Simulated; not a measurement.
# Tb4Rh4B4, r2SCAN: a self-consistent calculation at fixed positions

Program: an electronic-structure code (development build), plane waves with its own PAW datasets. The cell is a known structure type with other elements put in, then strained and with its atoms displaced. It was generated, and needn't be a real material.

## Input

Lengths are in Å, energies in eV and positions fractional. Keys for the starting density, mixing and convergence are left out.

```yaml
crystal:
  lattice:
    - [-0.016461, 5.258064, 3.535604]
    - [0.03019, -5.23148, 3.495816]
    - [6.029602, -0.039961, -3.503964]
  atoms:
    - { symbol: Tb, position: [0.499669, 0.509824, 0.014705] }
    - { symbol: Tb, position: [0.983263, 0.496005, 0.509239] }
    - { symbol: Tb, position: [0.99753, 0.491086, 0.973247] }
    - { symbol: Tb, position: [0.020531, 0.016406, 0.51152] }
    - { symbol: Rh, position: [0.519193, 0.26512, 0.51846] }
    - { symbol: Rh, position: [0.231702, 0.999433, 0.975175] }
    - { symbol: Rh, position: [0.485932, 0.73108, 0.4867] }
    - { symbol: Rh, position: [0.760264, 0.99181, 0.023103] }
    - { symbol: B, position: [0.179726, 0.28729, 0.248708] }
    - { symbol: B, position: [0.554631, 0.94853, 0.262424] }
    - { symbol: B, position: [0.792041, 0.680921, 0.739663] }
    - { symbol: B, position: [0.436562, 0.060412, 0.749775] }
kpoints:
  mp_grid: { grid: [4, 4, 3], shift: [0.0, 0.5, 0.5] }
magnetization:
  spin_polarized: false
scf:
  occupations: { method: fermi_dirac }
  lower_state_search: standard
hamiltonian:
  pseudopotentials: { kind: paw }
  xc: r2scan
basis:
  ecutwfc: 500
```

## Result

- Free energy: -66093.4598 eV per cell, -5507.7883 eV per atom (its zero depends on the PAW datasets)
- Energy extrapolated to zero smearing: -66093.1384 eV per cell
- Valence electrons: 156
- k-points at the start of the run: 24
- Spin: not polarised

Electrons near each atom are the smooth valence density's integral over a sphere (radii in Å: Tb 1.40, Rh 1.40, B 1.15). The spheres may overlap, only waves up to 11 Å⁻¹ are summed, and the values aren't ionic charges.

| Atom | Electrons |
|---|---|
| Tb 1 | 16.88 |
| Tb 2 | 16.90 |
| Tb 3 | 16.86 |
| Tb 4 | 16.88 |
| Rh 5 | 16.21 |
| Rh 6 | 16.13 |
| Rh 7 | 16.07 |
| Rh 8 | 16.11 |
| B 9 | 2.47 |
| B 10 | 2.45 |
| B 11 | 2.57 |
| B 12 | 2.47 |

Long-wave Fourier components of the smooth valence density, as its integral over the cell times exp(-iG·r), in electrons:

| h k l | d, Å | Re | Im |
|---|---|---|---|
| 0 0 1 | 6.036 | -0.76 | 4.05 |
| 1 0 -1 | 5.276 | -1.20 | -5.47 |
| 1 0 0 | 5.269 | 2.16 | 0.38 |
| 0 1 0 | 5.260 | -2.62 | -1.43 |
| 1 -1 0 | 5.245 | 3.51 | -0.24 |
| 0 1 -1 | 5.226 | 0.15 | 3.97 |
| 1 -1 -1 | 3.977 | -8.64 | 6.25 |
| 1 -1 1 | 3.942 | 14.6 | -0.47 |
| 1 1 -1 | 3.516 | -4.57 | 6.15 |
| 0 1 1 | 3.323 | 1.69 | 1.13 |
| 1 0 -2 | 3.320 | -2.19 | -3.43 |
| 1 0 1 | 3.315 | 1.83 | 4.37 |
| 0 1 -2 | 3.297 | -1.97 | 1.04 |
| 2 -1 -1 | 3.044 | -41.5 | 4.11 |

This state isn't known to be the ground state.
